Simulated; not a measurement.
# Pr3Ga3Mg3, a composed functional: a self-consistent calculation at fixed positions

Program: an electronic-structure code (development build), plane waves with its own PAW datasets. The cell is strained, with displaced atoms. It was generated, and needn't be a real material.

## Input

Lengths are in Å, energies in eV and positions fractional. Keys for the starting density, mixing and convergence are left out.

```yaml
crystal:
  lattice:
    - [4.057835, 6.845466, 0.068341]
    - [-3.397866, 6.464433, -0.04188]
    - [0.066775, 0.009255, 4.385313]
  atoms:
    - { symbol: Pr, position: [0.429284, 0.575505, 0.951899] }
    - { symbol: Pr, position: [0.577849, 0.006939, 0.063525] }
    - { symbol: Pr, position: [0.002184, 0.409735, 0.942121] }
    - { symbol: Ga, position: [0.988576, 0.002802, 0.052226] }
    - { symbol: Ga, position: [0.30695, 0.323502, 0.476874] }
    - { symbol: Ga, position: [0.675175, 0.631355, 0.444454] }
    - { symbol: Mg, position: [0.742036, 0.246264, 0.518284] }
    - { symbol: Mg, position: [0.275444, 0.962651, 0.515523] }
    - { symbol: Mg, position: [0.981331, 0.767358, 0.461274] }
kpoints:
  mp_grid: { grid: [3, 3, 4], shift: [0.5, 0.0, 0.5] }
magnetization:
  spin_polarized: false
scf:
  occupations: { method: fermi_dirac }
  lower_state_search: "off"
hamiltonian:
  pseudopotentials: { kind: paw }
  xc: { exchange: { rpbe: 0.28, pbe: 0.72 }, correlation: vwn5 }
basis:
  ecutwfc: 420
```

## Result

- Free energy: -38285.8866 eV per cell, -4253.9874 eV per atom (its zero depends on the PAW datasets)
- Energy extrapolated to zero smearing: -38285.1764 eV per cell
- Valence electrons: 108
- k-points at the start of the run: 18
- Spin: not polarised

Electrons near each atom are the smooth valence density's integral over a sphere (radii in Å: Pr 1.40, Ga 1.40, Mg 1.40). The spheres may overlap, only waves up to 11 Å⁻¹ are summed, and the values aren't ionic charges.

| Atom | Electrons |
|---|---|
| Pr 1 | 10.48 |
| Pr 2 | 10.49 |
| Pr 3 | 10.48 |
| Ga 4 | 12.10 |
| Ga 5 | 12.17 |
| Ga 6 | 12.21 |
| Mg 7 | 9.09 |
| Mg 8 | 8.99 |
| Mg 9 | 9.03 |

Long-wave Fourier components of the smooth valence density, as its integral over the cell times exp(-iG·r), in electrons:

| h k l | d, Å | Re | Im |
|---|---|---|---|
| 1 0 0 | 6.775 | 1.01 | 1.79 |
| 1 1 0 | 6.629 | 1.68 | -1.63 |
| 0 1 0 | 6.218 | 0.81 | -1.36 |
| 0 0 1 | 4.384 | -11.3 | -6.81 |
| 2 1 0 | 3.977 | 10.9 | 9.37 |
| 1 0 1 | 3.729 | 10.6 | 0.63 |
| 1 -1 0 | 3.713 | 13.0 | -2.88 |
| 1 1 1 | 3.660 | 10.4 | 3.61 |
| 1 1 -1 | 3.654 | 3.60 | -0.99 |
| 1 2 0 | 3.641 | 15.6 | 6.65 |
| 1 0 -1 | 3.634 | 1.97 | 0.78 |
| 0 1 -1 | 3.624 | 2.86 | 6.01 |
| 0 1 1 | 3.543 | 10.8 | -6.88 |
| 2 0 0 | 3.387 | 3.52 | 2.72 |

This state isn't known to be the ground state.
